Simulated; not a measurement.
# O2S6Na6P2, r2SCAN: a self-consistent calculation at fixed positions

Program: an electronic-structure code (development build), plane waves with its own PAW datasets. The cell is a slab in vacuum. It was generated, and needn't be a real material.

## Input

Lengths are in Å, energies in eV and positions fractional. Keys for the starting density, mixing and convergence are left out.

```yaml
crystal:
  lattice:
    - [7.38388, 0.0, 0.0]
    - [-0.001946, 5.862027, 0.0]
    - [0.0, 0.0, 23.4525063]
  atoms:
    - { symbol: O, position: [0.09045, 0.38812, 0.51488776] }
    - { symbol: O, position: [0.61284, 0.891243, 0.63712108] }
    - { symbol: S, position: [0.31326, 0.719942, 0.45967929] }
    - { symbol: S, position: [0.598036, 0.219728, 0.38570373] }
    - { symbol: Na, position: [0.058002, 0.743913, 0.36351808] }
    - { symbol: Na, position: [0.850308, 0.251598, 0.47993816] }
    - { symbol: Na, position: [0.554757, 0.751104, 0.54892827] }
    - { symbol: Na, position: [0.147773, 0.246738, 0.60336913] }
    - { symbol: S, position: [0.881094, 0.769558, 0.47927169] }
    - { symbol: S, position: [0.027265, 0.278617, 0.36243461] }
    - { symbol: S, position: [0.159146, 0.773158, 0.59064117] }
    - { symbol: S, position: [0.560227, 0.280926, 0.56522993] }
    - { symbol: P, position: [0.099088, 0.64749, 0.5108232] }
    - { symbol: P, position: [0.618415, 0.145165, 0.63756539] }
    - { symbol: Na, position: [0.617281, 0.716853, 0.37974776] }
    - { symbol: Na, position: [0.292137, 0.202159, 0.46226447] }
kpoints:
  mp_grid: { grid: [3, 3, 1], shift: [0.0, 0.0, 0.0] }
magnetization:
  spin_polarized: false
scf:
  occupations: { method: fermi_dirac }
  lower_state_search: "off"
hamiltonian:
  pseudopotentials: { kind: paw }
  xc: r2scan
efield:
  axis: 3
  dipole_correction: true
basis:
  ecutwfc: 500
```

## Result

- Free energy: -17032.3588 eV per cell, -1064.5224 eV per atom (its zero depends on the PAW datasets)
- Energy extrapolated to zero smearing: -17032.2922 eV per cell
- Valence electrons: 112
- k-points at the start of the run: 5
- Spin: not polarised

Electrons near each atom are the smooth valence density's integral over a sphere (radii in Å: O 0.95, S 1.32, Na 1.40, P 1.39). The spheres may overlap, only waves up to 11 Å⁻¹ are summed, and the values aren't ionic charges.

| Atom | Electrons |
|---|---|
| O 1 | 5.96 |
| O 2 | 5.85 |
| S 3 | 5.54 |
| S 4 | 5.02 |
| Na 5 | 8.19 |
| Na 6 | 8.39 |
| Na 7 | 8.32 |
| Na 8 | 8.22 |
| S 9 | 5.66 |
| S 10 | 5.00 |
| S 11 | 5.44 |
| S 12 | 5.60 |
| P 13 | 6.97 |
| P 14 | 6.23 |
| Na 15 | 8.16 |
| Na 16 | 8.30 |

Long-wave Fourier components of the smooth valence density, as the integral over the cell of the density times exp(-iG·r), in electrons:

| h k l | d, Å | Re | Im |
|---|---|---|---|
| 0 0 1 | 23.453 | -93.7 | -3.92 |
| 0 0 2 | 11.726 | 50.4 | 4.13 |
| 0 0 3 | 7.817 | -7.30 | -0.10 |
| 1 0 0 | 7.384 | 2.90 | -2.98 |
| 1 0 1 | 7.043 | -1.79 | -3.47 |
| 1 0 -1 | 7.043 | -4.35 | 11.9 |
| 1 0 2 | 6.248 | 0.73 | 2.62 |
| 1 0 -2 | 6.248 | 6.84 | -15.5 |
| 0 0 4 | 5.863 | -14.3 | -4.96 |
| 0 1 0 | 5.862 | 0.10 | 0.00 |
| 0 1 1 | 5.687 | 5.96 | 6.64 |
| 0 1 -1 | 5.687 | -2.72 | -4.40 |
| 1 0 3 | 5.368 | -1.18 | 2.98 |
| 1 0 -3 | 5.368 | -9.64 | 10.9 |

This state isn't known to be the ground state.
